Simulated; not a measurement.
# NaLi5Sn4, BLYP: a self-consistent calculation at fixed positions

Program: an electronic-structure code (development build), plane waves with its own PAW datasets. The cell is strained, with displaced atoms. It was generated, and needn't be a real material.

## Input

Lengths are in Å, energies in eV and positions fractional. Keys for the starting density, mixing and convergence are left out.

```yaml
crystal:
  lattice:
    - [4.835082, -0.00091, 0.005001]
    - [-2.418329, 4.140695, -0.003365]
    - [-2.406576, 1.378296, 10.83981]
  atoms:
    - { symbol: Na, position: [0.461823, 0.458079, 0.485547] }
    - { symbol: Li, position: [0.565055, 0.406507, 0.759492] }
    - { symbol: Li, position: [0.9501, 0.08042, 0.805271] }
    - { symbol: Sn, position: [0.774561, 0.260637, 0.302461] }
    - { symbol: Sn, position: [0.703229, 0.323609, 0.046609] }
    - { symbol: Li, position: [0.83933, 0.146836, 0.572288] }
    - { symbol: Sn, position: [0.224415, 0.808005, 0.667528] }
    - { symbol: Li, position: [0.042374, 0.94105, 0.192743] }
    - { symbol: Sn, position: [0.24639, 0.623017, 0.948214] }
    - { symbol: Li, position: [0.13889, 0.831041, 0.428016] }
kpoints:
  mp_grid: { grid: [4, 5, 2], shift: [0.5, 0.0, 0.0] }
magnetization:
  spin_polarized: false
scf:
  occupations: { method: methfessel_paxton, width: 0.022 }
  lower_state_search: "off"
hamiltonian:
  pseudopotentials: { kind: paw }
  xc: blyp
basis:
  ecutwfc: 420
```

## Result

- Free energy: -26678.2547 eV per cell, -2667.8255 eV per atom (its zero depends on the PAW datasets)
- Energy extrapolated to zero smearing: -26678.2546 eV per cell
- Valence electrons: 80
- k-points at the start of the run: 20
- Spin: not polarised

Electrons near each atom are the smooth valence density's integral over a sphere (radii in Å: Na 1.40, Li 1.40, Sn 1.40). The spheres may overlap, only waves up to 11 Å⁻¹ are summed, and the values aren't ionic charges.

| Atom | Electrons |
|---|---|
| Na 1 | 8.33 |
| Li 2 | 2.61 |
| Li 3 | 2.57 |
| Sn 4 | 12.32 |
| Sn 5 | 12.36 |
| Li 6 | 2.67 |
| Sn 7 | 12.38 |
| Li 8 | 2.53 |
| Sn 9 | 12.31 |
| Li 10 | 2.74 |

Long-wave Fourier components of the smooth valence density, as its integral over the cell times exp(-iG·r), in electrons:

| h k l | d, Å | Re | Im |
|---|---|---|---|
| 0 0 1 | 10.843 | 2.77 | 1.41 |
| 0 0 2 | 5.421 | 8.31 | -0.63 |
| 1 0 0 | 4.142 | -2.00 | -1.10 |
| 1 -1 -1 | 4.141 | -9.51 | 0.51 |
| 0 1 0 | 4.107 | -11.5 | -5.81 |
| 1 -1 0 | 4.047 | -23.4 | -5.77 |
| 1 0 -1 | 4.042 | -18.4 | 3.66 |
| 0 1 1 | 4.012 | -24.8 | -0.11 |
| 1 0 1 | 3.716 | 21.8 | 2.42 |
| 1 -1 -2 | 3.712 | 14.1 | 0.67 |
| 0 1 -1 | 3.690 | 11.3 | -3.26 |
| 0 0 3 | 3.614 | 17.4 | 1.71 |
| 1 -1 1 | 3.518 | -11.9 | 4.07 |
| 1 0 -2 | 3.511 | -9.34 | -4.85 |

This state isn't known to be the ground state.
